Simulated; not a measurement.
# Bi6H10, a composed functional: a self-consistent calculation at fixed positions

Program: an electronic-structure code (development build), plane waves with its own PAW datasets. The cell is a known structure type with other elements put in, at an estimated volume. It was generated, and needn't be a real material.

## Input

Lengths are in Å, energies in eV and positions fractional. Keys for the starting density, mixing and convergence are left out.

```yaml
crystal:
  lattice:
    - [7.563941, 0.0, 0.0]
    - [-3.781971, 6.550566, 0.0]
    - [0.0, 0.0, 5.79904]
  atoms:
    - { symbol: Bi, position: [0.60957, 0.0, 0.25] }
    - { symbol: Bi, position: [0.60957, 0.60957, 0.75] }
    - { symbol: Bi, position: [0.0, 0.60957, 0.25] }
    - { symbol: Bi, position: [0.39043, 0.0, 0.75] }
    - { symbol: Bi, position: [0.39043, 0.39043, 0.25] }
    - { symbol: Bi, position: [0.0, 0.39043, 0.75] }
    - { symbol: H, position: [0.3333, 0.6667, 0.0] }
    - { symbol: H, position: [0.6666, 0.3333, 0.5] }
    - { symbol: H, position: [0.6667, 0.3333, 0.0] }
    - { symbol: H, position: [0.3334, 0.6667, 0.5] }
    - { symbol: H, position: [0.2517, 0.0, 0.25] }
    - { symbol: H, position: [0.2517, 0.2517, 0.75] }
    - { symbol: H, position: [0.0, 0.2517, 0.25] }
    - { symbol: H, position: [0.7483, 0.0, 0.75] }
    - { symbol: H, position: [0.7483, 0.7483, 0.25] }
    - { symbol: H, position: [0.0, 0.7483, 0.75] }
kpoints:
  mp_grid: { grid: [3, 3, 3], shift: [0.0, 0.0, 0.0] }
magnetization:
  spin_polarized: false
scf:
  occupations: { method: fermi_dirac }
  lower_state_search: "off"
hamiltonian:
  pseudopotentials: { kind: paw }
  xc:
    exchange: { pbe: { weight: 1.0, kappa: 1.131, mu: 0.2648 } }
    correlation: pbesol
basis:
  ecutwfc: 420
```

## Result

- Free energy: -75165.3964 eV per cell, -4697.8373 eV per atom (its zero depends on the PAW datasets)
- Energy extrapolated to zero smearing: -75165.2542 eV per cell
- Valence electrons: 100
- k-points at the start of the run: 10
- Spin: not polarised

Electrons near each atom are the smooth valence density's integral over a sphere (radii in Å: Bi 1.40, H 0.66). The spheres may overlap, only waves up to 11 Å⁻¹ are summed, and the values aren't ionic charges.

| Atom | Electrons |
|---|---|
| Bi 1 | 12.59 |
| Bi 2 | 12.59 |
| Bi 3 | 12.59 |
| Bi 4 | 12.59 |
| Bi 5 | 12.59 |
| Bi 6 | 12.59 |
| H 7 | 0.54 |
| H 8 | 0.54 |
| H 9 | 0.54 |
| H 10 | 0.54 |
| H 11 | 0.55 |
| H 12 | 0.55 |
| H 13 | 0.55 |
| H 14 | 0.55 |
| H 15 | 0.55 |
| H 16 | 0.55 |

Long-wave Fourier components of the smooth valence density, as its integral over the cell times exp(-iG·r), in electrons:

| h k l | d, Å | Re | Im |
|---|---|---|---|
| 0 1 0 | 6.551 | -13.9 | 0.00 |
| 1 -1 0 | 6.551 | -13.9 | 0.00 |
| 1 0 0 | 6.551 | -13.9 | 0.00 |
| 1 1 0 | 3.782 | -24.5 | 0.00 |
| 1 -2 0 | 3.782 | -24.5 | 0.00 |
| 2 -1 0 | 3.782 | -24.5 | 0.00 |
| 0 2 0 | 3.275 | 21.0 | 0.00 |
| 2 -2 0 | 3.275 | 21.0 | 0.00 |
| 2 0 0 | 3.275 | 21.0 | 0.00 |
| 1 1 1 | 3.168 | 34.3 | 0.00 |
| 1 1 -1 | 3.168 | -34.3 | 0.00 |
| 1 -2 1 | 3.168 | 34.3 | 0.00 |
| 1 -2 -1 | 3.168 | -34.3 | 0.00 |
| 2 -1 1 | 3.168 | -34.3 | 0.00 |

This state isn't known to be the ground state.
